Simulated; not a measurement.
# S6P2Tl2, LDA: a self-consistent calculation at fixed positions

Program: an electronic-structure code (development build), plane waves with its own PAW datasets. The cell is strained, with displaced atoms. It was generated, and needn't be a real material.

## Input

Lengths are in Å, energies in eV and positions fractional. Keys for the starting density, mixing and convergence are left out.

```yaml
crystal:
  lattice:
    - [0.038936, 6.883419, -0.023025]
    - [3.872417, -3.43437, 4.453988]
    - [3.90166, 3.479181, -4.445463]
  atoms:
    - { symbol: S, position: [0.507843, 0.310997, 0.298527] }
    - { symbol: S, position: [0.490231, 0.695128, 0.691245] }
    - { symbol: P, position: [0.345066, 0.341167, 0.657567] }
    - { symbol: P, position: [0.656015, 0.662188, 0.333997] }
    - { symbol: Tl, position: [0.00868, 0.733374, 0.723841] }
    - { symbol: Tl, position: [0.004811, 0.257339, 0.253722] }
    - { symbol: S, position: [0.467002, 0.220624, 0.769608] }
    - { symbol: S, position: [0.985384, 0.235665, 0.780864] }
    - { symbol: S, position: [0.532724, 0.775744, 0.225283] }
    - { symbol: S, position: [0.014921, 0.779896, 0.219898] }
kpoints:
  mp_grid: { grid: [4, 3, 3], shift: [0.0, 0.0, 0.5] }
magnetization:
  spin_polarized: false
scf:
  occupations: { method: cold, width: 0.0339 }
  lower_state_search: "off"
hamiltonian:
  pseudopotentials: { kind: paw }
  xc: lda
basis:
  ecutwfc: 420
```

## Result

- Free energy: -28964.9335 eV per cell, -2896.4934 eV per atom (its zero depends on the PAW datasets)
- Energy extrapolated to zero smearing: -28964.9335 eV per cell
- Valence electrons: 72
- k-points at the start of the run: 19
- Spin: not polarised

Electrons near each atom are the smooth valence density's integral over a sphere (radii in Å: S 1.32, P 1.39, Tl 1.40). The spheres may overlap, only waves up to 11 Å⁻¹ are summed, and the values aren't ionic charges.

| Atom | Electrons |
|---|---|
| S 1 | 5.57 |
| S 2 | 5.56 |
| P 3 | 5.82 |
| P 4 | 5.97 |
| Tl 5 | 11.13 |
| Tl 6 | 11.13 |
| S 7 | 5.45 |
| S 8 | 5.43 |
| S 9 | 5.52 |
| S 10 | 5.45 |

Long-wave Fourier components of the smooth valence density, as the integral over the cell of the density times exp(-iG·r), in electrons:

| h k l | d, Å | Re | Im |
|---|---|---|---|
| 0 1 0 | 5.854 | -5.97 | 0.02 |
| 0 0 1 | 5.841 | -5.88 | -0.34 |
| 1 -1 1 | 5.457 | 8.34 | -1.03 |
| 1 0 0 | 5.421 | 7.89 | -0.93 |
| 1 0 1 | 5.183 | 10.1 | 0.25 |
| 1 -1 0 | 5.124 | 8.50 | 0.29 |
| 0 1 -1 | 4.438 | 8.61 | -0.70 |
| 0 1 1 | 3.887 | -2.69 | -1.85 |
| 2 -1 1 | 3.442 | 13.1 | -0.48 |
| 1 -1 2 | 3.377 | -2.46 | -0.10 |
| 1 -2 1 | 3.366 | -1.59 | -0.10 |
| 1 1 0 | 3.365 | -1.06 | -0.09 |
| 1 0 -1 | 3.344 | -1.99 | 0.20 |
| 1 0 2 | 3.178 | -11.7 | -1.01 |

This state isn't known to be the ground state.
